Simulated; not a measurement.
# TiMnF3, r2SCAN50: a self-consistent calculation at fixed positions

Program: an electronic-structure code (development build), plane waves with its own PAW datasets. The cell is a known structure type with other elements put in, at an estimated volume. It was generated, and needn't be a real material.

## Input

Lengths are in Å, energies in eV and positions fractional. Keys for the starting density, mixing and convergence are left out.

```yaml
crystal:
  lattice:
    - [3.77878196, 0.0, 0.0]
    - [0.0, 3.77878196, 0.0]
    - [0.0, 0.0, 3.77878196]
  atoms:
    - { symbol: Ti, position: [0.5, 0.5, 0.5] }
    - { symbol: Mn, position: [0.0, 0.0, 0.0] }
    - { symbol: F, position: [0.5, 0.5, 0.0] }
    - { symbol: F, position: [0.0, 0.5, 0.5] }
    - { symbol: F, position: [0.5, 0.0, 0.5] }
kpoints:
  mp_grid: { grid: [3, 3, 3], shift: [0, 0, 0] }
magnetization:
  spin_polarized: false
scf:
  occupations: { method: cold, width: 0.0421 }
hamiltonian:
  pseudopotentials: { kind: paw }
  xc: r2scan50
basis:
  ecutwfc: 500
```

## Result

The hybrid ran on the mesh above. Its free energy and density were then corrected to a 5×5×5 mesh, by adding the change that an r2SCAN run showed between the two meshes.

- Free energy: -8824.7946 eV per cell, -1764.9589 eV per atom (its zero depends on the PAW datasets)
- Valence electrons: 48
- k-points at the start of the run: 4
- Spin: not polarised

Electrons near each atom are the smooth valence density's integral over a sphere (radii in Å: Ti 1.40, Mn 1.40, F 0.96). The spheres may overlap, only waves up to 11 Å⁻¹ are summed, and the values aren't ionic charges.

| Atom | Electrons |
|---|---|
| Ti 1 | 12.47 |
| Mn 2 | 13.98 |
| F 3 | 6.90 |
| F 4 | 6.90 |
| F 5 | 6.90 |

Long-wave Fourier components of the smooth valence density, as its integral over the cell times exp(-iG·r), in electrons:

| h k l | d, Å | Re | Im |
|---|---|---|---|
| 0 0 1 | 3.779 | -2.69 | 0.00 |
| 0 1 0 | 3.779 | -2.69 | 0.00 |
| 1 0 0 | 3.779 | -2.69 | 0.00 |
| 0 1 1 | 2.672 | 11.3 | 0.00 |
| 0 1 -1 | 2.672 | 11.3 | 0.00 |
| 1 0 1 | 2.672 | 11.3 | 0.00 |
| 1 0 -1 | 2.672 | 11.3 | 0.00 |
| 1 1 0 | 2.672 | 11.3 | 0.00 |
| 1 -1 0 | 2.672 | 11.3 | 0.00 |
| 1 1 1 | 2.182 | 16.3 | 0.00 |
| 1 1 -1 | 2.182 | 16.3 | 0.00 |
| 1 -1 1 | 2.182 | 16.3 | 0.00 |
| 1 -1 -1 | 2.182 | 16.3 | 0.00 |
| 0 0 2 | 1.889 | 22.9 | 0.00 |

This state isn't known to be the ground state.
